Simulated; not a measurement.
# Cs2MoCl6, r2SCAN: a self-consistent calculation at fixed positions

Program: an electronic-structure code (development build), plane waves with its own PAW datasets. The cell is strained, with displaced atoms. It was generated, and needn't be a real material.

## Input

Lengths are in Å, energies in eV and positions fractional. Keys for the starting density, mixing and convergence are left out.

```yaml
crystal:
  lattice:
    - [-0.011125, 5.241226, 5.158629]
    - [5.117363, 0.036318, 5.111186]
    - [5.177567, 5.253987, -0.023886]
  atoms:
    - { symbol: Cs, position: [0.262541, 0.224693, 0.214493] }
    - { symbol: Cs, position: [0.766554, 0.751448, 0.741032] }
    - { symbol: Mo, position: [0.005511, 0.023615, 0.003468] }
    - { symbol: Cl, position: [0.25227, 0.781764, 0.211724] }
    - { symbol: Cl, position: [0.211265, 0.770726, 0.76725] }
    - { symbol: Cl, position: [0.755109, 0.255656, 0.731719] }
    - { symbol: Cl, position: [0.777356, 0.224053, 0.243627] }
    - { symbol: Cl, position: [0.248087, 0.244133, 0.772114] }
    - { symbol: Cl, position: [0.79636, 0.767401, 0.189331] }
kpoints:
  mp_grid: { grid: [3, 3, 3], shift: [0.0, 0.0, 0.0] }
magnetization:
  spin_polarized: false
scf:
  occupations: { method: fermi_dirac }
  lower_state_search: "off"
hamiltonian:
  pseudopotentials: { kind: paw }
  xc: r2scan
basis:
  ecutwfc: 500
```

## Result

- Free energy: -22854.8242 eV per cell, -2539.4249 eV per atom (its zero depends on the PAW datasets)
- Energy extrapolated to zero smearing: -22854.6537 eV per cell
- Valence electrons: 74
- k-points at the start of the run: 14
- Spin: not polarised

Electrons near each atom are the smooth valence density's integral over a sphere (radii in Å: Cs 1.40, Mo 1.40, Cl 1.28). The spheres may overlap, only waves up to 11 Å⁻¹ are summed, and the values aren't ionic charges.

| Atom | Electrons |
|---|---|
| Cs 1 | 6.69 |
| Cs 2 | 6.68 |
| Mo 3 | 12.41 |
| Cl 4 | 6.24 |
| Cl 5 | 6.21 |
| Cl 6 | 6.17 |
| Cl 7 | 6.27 |
| Cl 8 | 6.24 |
| Cl 9 | 6.23 |

Long-wave Fourier components of the smooth valence density, as the integral over the cell of the density times exp(-iG·r), in electrons:

| h k l | d, Å | Re | Im |
|---|---|---|---|
| 0 0 1 | 6.014 | 17.3 | 0.52 |
| 1 0 0 | 5.995 | 16.1 | -0.58 |
| 1 1 1 | 5.976 | 8.62 | -2.38 |
| 0 1 0 | 5.921 | 16.0 | -1.69 |
| 1 0 1 | 5.229 | 10.2 | -3.15 |
| 0 1 1 | 5.152 | 10.6 | -2.57 |
| 1 1 0 | 5.146 | 10.5 | -0.89 |
| 1 1 2 | 3.688 | 7.47 | -1.18 |
| 2 1 1 | 3.676 | 8.01 | 0.14 |
| 1 0 -1 | 3.667 | 9.44 | -2.27 |
| 0 1 -1 | 3.659 | 9.33 | 2.66 |
| 1 -1 0 | 3.653 | 8.73 | -2.26 |
| 1 2 1 | 3.616 | 7.38 | -1.74 |
| 1 0 2 | 3.153 | 8.01 | -0.96 |

This state isn't known to be the ground state.
